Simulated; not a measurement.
# PdCl4Bi2, r2SCAN with spin-orbit coupling: a self-consistent calculation at fixed positions

Program: an electronic-structure code (development build), plane waves with its own PAW datasets. The cell is a known structure type with other elements put in, then strained and with its atoms displaced. It was generated, and needn't be a real material.

## Input

Lengths are in Å, energies in eV and positions fractional. Keys for the starting density, mixing and convergence are left out.

```yaml
crystal:
  lattice:
    - [7.070065, 0.015047, -0.007167]
    - [0.015047, 7.097649, 0.036607]
    - [-0.004284, 0.021883, 4.196634]
  atoms:
    - { symbol: Pd, position: [0.022839, 0.046438, 0.034444], spin: 1, spin_axis: [-0.38846, 0.70254, 0.59626] }
    - { symbol: Cl, position: [0.22789, 0.238067, 0.991479] }
    - { symbol: Cl, position: [0.782814, 0.249957, 0.99629] }
    - { symbol: Cl, position: [0.773485, 0.725116, 0.973486] }
    - { symbol: Cl, position: [0.217033, 0.752615, 0.028173] }
    - { symbol: Bi, position: [0.999641, 0.506427, 0.498501] }
    - { symbol: Bi, position: [0.498768, 0.943594, 0.544599] }
kpoints:
  mp_grid: { grid: [3, 3, 4], shift: [0.0, 0.0, 0.5] }
magnetization:
  noncollinear: true
  spin_orbit: true
scf:
  occupations: { method: fermi_dirac, width: 0.0403 }
hamiltonian:
  pseudopotentials: { kind: paw_fr }
  xc: r2scan
basis:
  ecutwfc: 500
```

## Result

- Free energy: -36067.6572 eV per cell, -5152.5225 eV per atom (its zero depends on the PAW datasets)
- Energy extrapolated to zero smearing: -36067.6426 eV per cell
- Valence electrons: 76
- k-points at the start of the run: 36
- Spin: spinor wavefunctions
- Total spin moment of the cell: about (-0.2, 0.4, 0.4) μB

Electrons near each atom are the smooth valence density's integral over a sphere (radii in Å: Pd 1.40, Cl 1.28, Bi 1.40). The spheres may overlap, only waves up to 11 Å⁻¹ are summed, and the values aren't ionic charges. The spin moments are the program's own, under a smooth weight round each atom that overlaps its neighbours', so an atom can show some of a neighbour's spin and they needn't add up to the total.

| Atom | Electrons | Spin moment (x, y, z), μB |
|---|---|---|
| Pd 1 | 17.63 | -0.13, 0.24, 0.20 |
| Cl 2 | 6.53 | -0.04, 0.06, 0.05 |
| Cl 3 | 6.27 | -0.02, 0.05, 0.04 |
| Cl 4 | 6.16 | -0.01, 0.01, 0.01 |
| Cl 5 | 6.19 | -0.01, 0.02, 0.02 |
| Bi 6 | 12.63 | 0.00, 0.00, 0.00 |
| Bi 7 | 12.66 | 0.00, 0.00, 0.00 |

Long-wave Fourier components of the smooth valence density, as its integral over the cell times exp(-iG·r), in electrons:

| h k l | d, Å | Re | Im |
|---|---|---|---|
| 0 1 0 | 7.097 | 14.6 | 0.22 |
| 1 0 0 | 7.070 | 20.5 | -2.41 |
| 1 1 0 | 5.020 | -8.48 | -11.3 |
| 1 -1 0 | 4.998 | -7.18 | 4.26 |
| 0 0 1 | 4.197 | 13.0 | 0.08 |
| 0 1 1 | 3.629 | 11.6 | -7.58 |
| 1 0 -1 | 3.612 | 17.0 | 3.67 |
| 1 0 1 | 3.605 | 13.6 | -7.18 |
| 0 1 -1 | 3.596 | 14.1 | -7.02 |
| 0 2 0 | 3.549 | 10.1 | -3.81 |
| 2 0 0 | 3.535 | 14.8 | -3.47 |
| 1 1 1 | 3.229 | 26.8 | -9.34 |
| 1 -1 -1 | 3.228 | 28.3 | 1.75 |
| 1 1 -1 | 3.210 | 26.8 | 2.47 |

This state isn't known to be the ground state.
